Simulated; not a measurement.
# Hg3Lu, PBE: a self-consistent calculation at fixed positions

Program: an electronic-structure code (development build), plane waves with its own PAW datasets. The cell is a known structure type with other elements put in, at an estimated volume. It was generated, and needn't be a real material.

## Input

Lengths are in Å, energies in eV and positions fractional. Keys for the starting density, mixing and convergence are left out.

```yaml
crystal:
  lattice:
    - [4.449103, 0.0, 0.0]
    - [0.0, 4.449103, 0.0]
    - [0.0, 0.0, 4.449103]
  atoms:
    - { symbol: Hg, position: [0.0, 0.5, 0.5] }
    - { symbol: Hg, position: [0.5, 0.0, 0.5] }
    - { symbol: Hg, position: [0.5, 0.5, 0.0] }
    - { symbol: Lu, position: [0.0, 0.0, 0.0] }
kpoints:
  mp_grid: { grid: [4, 4, 4], shift: [0.0, 0.0, 0.0] }
magnetization:
  spin_polarized: false
scf:
  occupations: { method: methfessel_paxton, width: 0.0443 }
  lower_state_search: "off"
hamiltonian:
  pseudopotentials: { kind: paw }
  xc: pbe
basis:
  ecutwfc: 420
```

## Result

- Free energy: -56173.5090 eV per cell, -14043.3772 eV per atom (its zero depends on the PAW datasets)
- Energy extrapolated to zero smearing: -56173.5086 eV per cell
- Valence electrons: 85
- k-points at the start of the run: 10
- Spin: not polarised

Electrons near each atom are the smooth valence density's integral over a sphere (radii in Å: Hg 1.40, Lu 1.40). The spheres may overlap, only waves up to 11 Å⁻¹ are summed, and the values aren't ionic charges.

| Atom | Electrons |
|---|---|
| Hg 1 | 18.67 |
| Hg 2 | 18.67 |
| Hg 3 | 18.67 |
| Lu 4 | 22.80 |

Long-wave Fourier components of the smooth valence density, as its integral over the cell times exp(-iG·r), in electrons:

| h k l | d, Å | Re | Im |
|---|---|---|---|
| 0 0 1 | 4.449 | 4.58 | 0.00 |
| 0 1 0 | 4.449 | 4.58 | 0.00 |
| 1 0 0 | 4.449 | 4.58 | 0.00 |
| 0 1 1 | 3.146 | 4.57 | 0.00 |
| 0 1 -1 | 3.146 | 4.57 | 0.00 |
| 1 0 1 | 3.146 | 4.57 | 0.00 |
| 1 0 -1 | 3.146 | 4.57 | 0.00 |
| 1 1 0 | 3.146 | 4.57 | 0.00 |
| 1 -1 0 | 3.146 | 4.57 | 0.00 |
| 1 1 1 | 2.569 | 47.7 | 0.00 |
| 1 1 -1 | 2.569 | 47.7 | 0.00 |
| 1 -1 1 | 2.569 | 47.7 | 0.00 |
| 1 -1 -1 | 2.569 | 47.7 | 0.00 |
| 0 0 2 | 2.225 | 41.0 | 0.00 |

This state isn't known to be the ground state.
